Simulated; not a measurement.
# Se4Gd2Ag2, PBE: a self-consistent calculation at fixed positions

Program: an electronic-structure code (development build), plane waves with its own PAW datasets. The cell matches entry 1509364 of the Crystallography Open Database, at 1.008 times its volume per atom.

## Input

Lengths are in Å, energies in eV and positions fractional. Keys for the starting density, mixing and convergence are left out.

```yaml
crystal:
  lattice:
    - [-4.01632029, 4.01632029, 6.24259521]
    - [4.01632029, -4.01632029, 6.24259521]
    - [4.01632029, 4.01632029, -6.24259521]
  atoms:
    - { symbol: Se, position: [0.77, 0.77, 0.0] }
    - { symbol: Se, position: [0.52, 0.02, 0.5] }
    - { symbol: Gd, position: [0.0, 0.0, 0.0], spin: 7.0 }
    - { symbol: Gd, position: [0.75, 0.25, 0.5], spin: -7.0 }
    - { symbol: Ag, position: [0.54, 0.54, 0.0] }
    - { symbol: Ag, position: [0.29, 0.79, 0.5] }
    - { symbol: Se, position: [0.23, 0.23, 0.0] }
    - { symbol: Se, position: [0.98, 0.48, 0.5] }
kpoints:
  mp_grid: { grid: [3, 3, 3], shift: [0.0, 0.0, 0.0] }
magnetization:
  spin_polarized: true
scf:
  occupations: { method: gaussian, width: 0.2867 }
hamiltonian:
  pseudopotentials: { kind: paw }
  xc: pbe
basis:
  ecutwfc: 420
```

## Result

- Free energy: -55722.8400 eV per cell, -6965.3550 eV per atom (its zero depends on the PAW datasets)
- Energy extrapolated to zero smearing: -55722.7568 eV per cell
- Valence electrons: 138
- k-points at the start of the run: 14 (the crystal's symmetry wasn't imposed)
- Spin: collinear
- Total spin moment of the cell: about 0.0 μB

Electrons near each atom are the smooth valence density's integral over a sphere (radii in Å: Se 1.40, Gd 1.40, Ag 1.40). The spheres may overlap, only waves up to 11 Å⁻¹ are summed, and the values aren't ionic charges. The spin moments are the program's own, from other spheres that don't overlap.

| Atom | Electrons | Spin moment, μB |
|---|---|---|
| Se 1 | 14.84 | 0.01 |
| Se 2 | 14.84 | -0.01 |
| Gd 3 | 15.48 | 6.75 |
| Gd 4 | 15.48 | -6.75 |
| Ag 5 | 17.68 | 0.00 |
| Ag 6 | 17.68 | 0.00 |
| Se 7 | 14.81 | 0.02 |
| Se 8 | 14.81 | -0.02 |

Long-wave Fourier components of the smooth valence density, as its integral over the cell times exp(-iG·r), in electrons:

| h k l | d, Å | Re | Im |
|---|---|---|---|
| 0 1 0 | 6.755 | 6.66 | 1.88 |
| 0 1 -1 | 6.755 | -1.88 | 6.66 |
| 1 0 0 | 6.755 | -1.88 | 6.66 |
| 1 0 -1 | 6.755 | 6.66 | 1.88 |
| 0 2 -1 | 4.201 | 1.78 | -14.7 |
| 1 1 0 | 4.201 | 1.78 | -14.7 |
| 1 1 -2 | 4.201 | 1.78 | -14.7 |
| 2 0 -1 | 4.201 | 1.78 | -14.7 |
| 1 -1 1 | 4.016 | 106 | 0.00 |
| 1 -1 -1 | 4.016 | 106 | 0.00 |
| 1 2 -2 | 3.695 | 2.08 | 17.5 |
| 1 2 -1 | 3.695 | -17.5 | 2.08 |
| 2 1 -2 | 3.695 | -17.5 | 2.08 |
| 2 1 -1 | 3.695 | 2.08 | 17.5 |

This state isn't known to be the ground state.
